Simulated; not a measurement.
# Ni2Si2Cl, PBE +U with spin-orbit coupling: a self-consistent calculation at fixed positions

Program: an electronic-structure code (development build), plane waves with its own PAW datasets. The cell is a known structure type with other elements put in, at an estimated volume. It was generated, and needn't be a real material.

## Input

Lengths are in Å, energies in eV and positions fractional. Keys for the starting density, mixing and convergence are left out.

```yaml
crystal:
  lattice:
    - [0.0, 4.039277, 0.0]
    - [4.039277, 0.0, 0.0]
    - [2.019639, 2.019639, -4.858424]
  atoms:
    - { symbol: Ni, position: [0.75, 0.25, 0.5], spin: 2, spin_axis: [0.35836, 0.35836, -0.86207] }
    - { symbol: Ni, position: [0.25, 0.75, 0.5], spin: 2, spin_axis: [0.35836, 0.35836, -0.86207] }
    - { symbol: Si, position: [0.375, 0.375, 0.25] }
    - { symbol: Si, position: [0.625, 0.625, 0.75] }
    - { symbol: Cl, position: [0.0, 0.0, 0.0] }
kpoints:
  mp_grid: { grid: [5, 5, 4], shift: [0.0, 0.0, 0.5] }
magnetization:
  noncollinear: true
  spin_orbit: true
scf:
  occupations: { method: fermi_dirac }
hamiltonian:
  pseudopotentials: { kind: paw_fr }
  xc: pbe
  hubbard:
    projectors: all-electron-ortho-atomic
    sites: [{ species: Ni, l: d, u_eff: 1.04 }]
basis:
  ecutwfc: 420
```

## Result

- Free energy: -14030.1281 eV per cell, -2806.0256 eV per atom (its zero depends on the PAW datasets)
- Energy extrapolated to zero smearing: -14030.0800 eV per cell
- Valence electrons: 51
- k-points at the start of the run: 30
- Spin: spinor wavefunctions, with every site's spin moment under 0.01 μB

Electrons near each atom are the smooth valence density's integral over a sphere (radii in Å: Ni 1.38, Si 1.40, Cl 1.28). The spheres may overlap, only waves up to 11 Å⁻¹ are summed, and the values aren't ionic charges.

| Atom | Electrons |
|---|---|
| Ni 1 | 17.68 |
| Ni 2 | 17.68 |
| Si 3 | 3.34 |
| Si 4 | 3.34 |
| Cl 5 | 6.10 |

Eigenvalues of the Hubbard occupation matrices (spin and orbital together):

- Ni 1 3d: 0.86 0.86 0.87 0.87 0.89 0.89 0.89 0.89 0.94 0.94
- Ni 2 3d: 0.86 0.86 0.87 0.87 0.89 0.89 0.89 0.89 0.94 0.94

Long-wave Fourier components of the smooth valence density, as its integral over the cell times exp(-iG·r), in electrons:

| h k l | d, Å | Re | Im |
|---|---|---|---|
| 0 0 1 | 4.858 | -26.7 | 0.00 |
| 0 1 1 | 3.730 | 2.10 | 0.00 |
| 1 0 1 | 3.730 | 2.10 | 0.00 |
| 0 1 0 | 3.730 | 2.10 | 0.00 |
| 1 0 0 | 3.730 | 2.10 | 0.00 |
| 1 -1 0 | 2.856 | -21.5 | 0.00 |
| 1 1 1 | 2.856 | -21.5 | 0.00 |
| 0 1 2 | 2.527 | 3.38 | 0.00 |
| 1 0 2 | 2.527 | 3.38 | 0.00 |
| 0 1 -1 | 2.527 | 3.38 | 0.00 |
| 1 0 -1 | 2.527 | 3.38 | 0.00 |
| 1 1 2 | 2.462 | 26.9 | 0.00 |
| 1 -1 1 | 2.462 | 26.9 | 0.00 |
| 1 -1 -1 | 2.462 | 26.9 | 0.00 |

This state isn't known to be the ground state.
